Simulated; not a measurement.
# S4Na2Pt2, PBE: a self-consistent calculation at fixed positions

Program: an electronic-structure code (development build), plane waves with its own PAW datasets. The cell is a known structure type with other elements put in, then strained and with its atoms displaced. It was generated, and needn't be a real material.

## Input

Lengths are in Å, energies in eV and positions fractional. Keys for the starting density, mixing and convergence are left out.

```yaml
crystal:
  lattice:
    - [0.128539, -0.010052, 5.62466]
    - [6.493293, -0.050646, 0.148772]
    - [3.138497, 5.461497, -2.748024]
  atoms:
    - { symbol: S, position: [0.808487, 0.097678, 0.210953] }
    - { symbol: S, position: [0.632051, 0.941531, 0.732203] }
    - { symbol: S, position: [0.122947, 0.335008, 0.74211] }
    - { symbol: S, position: [0.338087, 0.68772, 0.229399] }
    - { symbol: Na, position: [0.311697, 0.731377, 0.587309] }
    - { symbol: Na, position: [0.73099, 0.277165, 0.442215] }
    - { symbol: Pt, position: [0.010531, 0.016217, 0.970381] }
    - { symbol: Pt, position: [0.506641, 0.009272, 0.988324] }
kpoints:
  mp_grid: { grid: [4, 3, 4], shift: [0.0, 0.5, 0.0] }
magnetization:
  spin_polarized: false
scf:
  occupations: { method: fermi_dirac }
  lower_state_search: "off"
hamiltonian:
  pseudopotentials: { kind: paw }
  xc: pbe
basis:
  ecutwfc: 420
```

## Result

- Free energy: -31628.0896 eV per cell, -3953.5112 eV per atom (its zero depends on the PAW datasets)
- Energy extrapolated to zero smearing: -31627.9808 eV per cell
- Valence electrons: 78
- k-points at the start of the run: 26
- Spin: not polarised

Electrons near each atom are the smooth valence density's integral over a sphere (radii in Å: S 1.32, Na 1.40, Pt 1.40). The spheres may overlap, only waves up to 11 Å⁻¹ are summed, and the values aren't ionic charges.

| Atom | Electrons |
|---|---|
| S 1 | 5.58 |
| S 2 | 5.45 |
| S 3 | 5.44 |
| S 4 | 5.43 |
| Na 5 | 8.35 |
| Na 6 | 8.51 |
| Pt 7 | 17.23 |
| Pt 8 | 17.27 |

Long-wave Fourier components of the smooth valence density, as its integral over the cell times exp(-iG·r), in electrons:

| h k l | d, Å | Re | Im |
|---|---|---|---|
| 0 1 0 | 5.622 | 32.3 | -3.14 |
| 0 1 1 | 5.545 | 30.0 | 2.06 |
| 0 0 1 | 5.481 | 16.9 | 5.38 |
| 1 0 -1 | 5.008 | -3.24 | -2.55 |
| 1 0 0 | 4.995 | -4.40 | 0.72 |
| 1 1 0 | 4.347 | 14.4 | -0.94 |
| 1 -1 -1 | 4.155 | 14.8 | -3.49 |
| 1 1 -1 | 3.428 | -12.8 | 10.7 |
| 1 1 1 | 3.385 | -9.25 | -7.73 |
| 1 -1 0 | 3.324 | -15.6 | 12.9 |
| 1 -1 -2 | 3.299 | -12.8 | -14.9 |
| 0 2 1 | 3.244 | 27.0 | -2.10 |
| 0 1 -1 | 3.205 | 27.4 | -4.28 |
| 0 1 2 | 3.163 | 28.7 | 1.05 |

This state isn't known to be the ground state.
